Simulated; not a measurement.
# K6Cs2Te, r2SCAN: a self-consistent calculation at fixed positions

Program: an electronic-structure code (development build), plane waves with its own PAW datasets. The cell is a known structure type with other elements put in, at an estimated volume. It was generated, and needn't be a real material.

## Input

Lengths are in Å, energies in eV and positions fractional. Keys for the starting density, mixing and convergence are left out.

```yaml
crystal:
  lattice:
    - [0.0, 5.611992, 5.611992]
    - [5.611992, 0.0, 5.611992]
    - [5.611992, 5.611992, 0.0]
  atoms:
    - { symbol: K, position: [0.75, 0.25, 0.25] }
    - { symbol: K, position: [0.25, 0.75, 0.25] }
    - { symbol: K, position: [0.25, 0.75, 0.75] }
    - { symbol: K, position: [0.75, 0.25, 0.75] }
    - { symbol: K, position: [0.25, 0.25, 0.75] }
    - { symbol: K, position: [0.75, 0.75, 0.25] }
    - { symbol: Cs, position: [0.25, 0.25, 0.25] }
    - { symbol: Cs, position: [0.75, 0.75, 0.75] }
    - { symbol: Te, position: [0.0, 0.0, 0.0] }
kpoints:
  mp_grid: { grid: [3, 3, 3], shift: [0.0, 0.0, 0.0] }
magnetization:
  spin_polarized: false
scf:
  occupations: { method: methfessel_paxton, width: 0.0104 }
  lower_state_search: "off"
hamiltonian:
  pseudopotentials: { kind: paw }
  xc: r2scan
basis:
  ecutwfc: 500
```

## Result

- Free energy: -27617.8995 eV per cell, -3068.6555 eV per atom (its zero depends on the PAW datasets)
- Energy extrapolated to zero smearing: -27617.8993 eV per cell
- Valence electrons: 88
- k-points at the start of the run: 4
- Spin: not polarised

Electrons near each atom are the smooth valence density's integral over a sphere (radii in Å: K 1.40, Cs 1.40, Te 1.40). The spheres may overlap, only waves up to 11 Å⁻¹ are summed, and the values aren't ionic charges.

| Atom | Electrons |
|---|---|
| K 1 | 7.95 |
| K 2 | 7.95 |
| K 3 | 7.95 |
| K 4 | 7.95 |
| K 5 | 7.95 |
| K 6 | 7.95 |
| Cs 7 | 6.69 |
| Cs 8 | 6.69 |
| Te 9 | 14.55 |

Long-wave Fourier components of the smooth valence density, as its integral over the cell times exp(-iG·r), in electrons:

| h k l | d, Å | Re | Im |
|---|---|---|---|
| 0 0 1 | 6.480 | 14.2 | 0.00 |
| 0 1 0 | 6.480 | 14.2 | 0.00 |
| 1 0 0 | 6.480 | 14.2 | 0.00 |
| 1 1 1 | 6.480 | 14.2 | 0.00 |
| 0 1 1 | 5.612 | 15.8 | 0.00 |
| 1 0 1 | 5.612 | 15.8 | 0.00 |
| 1 1 0 | 5.612 | 15.8 | 0.00 |
| 0 1 -1 | 3.968 | 8.55 | 0.00 |
| 1 0 -1 | 3.968 | 8.55 | 0.00 |
| 1 1 2 | 3.968 | 8.55 | 0.00 |
| 1 -1 0 | 3.968 | 8.55 | 0.00 |
| 1 2 1 | 3.968 | 8.55 | 0.00 |
| 2 1 1 | 3.968 | 8.55 | 0.00 |
| 0 1 2 | 3.384 | 10.5 | 0.00 |

This state isn't known to be the ground state.
